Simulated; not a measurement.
# HoClO4F2, r2SCAN: a self-consistent calculation at fixed positions

Program: an electronic-structure code (development build), plane waves with its own PAW datasets. The cell is a known structure type with other elements put in, then strained and with its atoms displaced. It was generated, and needn't be a real material.

## Input

Lengths are in Å, energies in eV and positions fractional. Keys for the starting density, mixing and convergence are left out.

```yaml
crystal:
  lattice:
    - [3.427681, 0.062361, -0.007334]
    - [0.062361, 3.489315, 0.025439]
    - [-0.016927, 0.058719, 7.866342]
  atoms:
    - { symbol: Ho, position: [0.997192, 0.996634, 0.991656] }
    - { symbol: Cl, position: [0.979147, 0.972104, 0.495065] }
    - { symbol: O, position: [0.513916, 0.010456, 0.855768] }
    - { symbol: O, position: [0.993575, 0.484284, 0.843901] }
    - { symbol: O, position: [0.491547, 0.960406, 0.150881] }
    - { symbol: O, position: [0.995122, 0.49723, 0.142666] }
    - { symbol: F, position: [0.520144, 0.496318, 0.72113] }
    - { symbol: F, position: [0.48237, 0.460799, 0.2853] }
kpoints:
  mp_grid: { grid: [5, 5, 3], shift: [0.5, 0.5, 0.5] }
magnetization:
  spin_polarized: false
scf:
  occupations: { method: fermi_dirac, width: 0.1087 }
  lower_state_search: standard
hamiltonian:
  pseudopotentials: { kind: paw }
  xc: r2scan
basis:
  ecutwfc: 500
```

## Result

- Free energy: -16287.9373 eV per cell, -2035.9922 eV per atom (its zero depends on the PAW datasets)
- Energy extrapolated to zero smearing: -16287.7323 eV per cell
- Valence electrons: 66
- k-points at the start of the run: 38
- Spin: not polarised

Electrons near each atom are the smooth valence density's integral over a sphere (radii in Å: Ho 1.40, Cl 1.28, O 0.95, F 0.96). The spheres may overlap, only waves up to 11 Å⁻¹ are summed, and the values aren't ionic charges.

| Atom | Electrons |
|---|---|
| Ho 1 | 20.01 |
| Cl 2 | 5.80 |
| O 3 | 5.55 |
| O 4 | 5.46 |
| O 5 | 5.42 |
| O 6 | 5.45 |
| F 7 | 6.45 |
| F 8 | 6.44 |

Long-wave Fourier components of the smooth valence density, as its integral over the cell times exp(-iG·r), in electrons:

| h k l | d, Å | Re | Im |
|---|---|---|---|
| 0 0 1 | 7.866 | 23.8 | 1.00 |
| 0 0 2 | 3.933 | 3.52 | 2.26 |
| 0 1 0 | 3.487 | 7.51 | -0.20 |
| 1 0 0 | 3.426 | 7.41 | 1.36 |
| 0 1 1 | 3.206 | 13.0 | 0.41 |
| 0 1 -1 | 3.171 | 12.4 | -0.11 |
| 1 0 -1 | 3.146 | 14.3 | -0.81 |
| 1 0 1 | 3.136 | 10.7 | 0.95 |
| 0 1 2 | 2.629 | 25.7 | 3.40 |
| 0 0 3 | 2.622 | 0.38 | 0.88 |
| 0 1 -2 | 2.590 | 21.7 | 0.22 |
| 1 0 -2 | 2.589 | 23.5 | -0.35 |
| 1 0 2 | 2.577 | 23.1 | 1.12 |
| 1 1 0 | 2.489 | 8.29 | 1.12 |

This state isn't known to be the ground state.
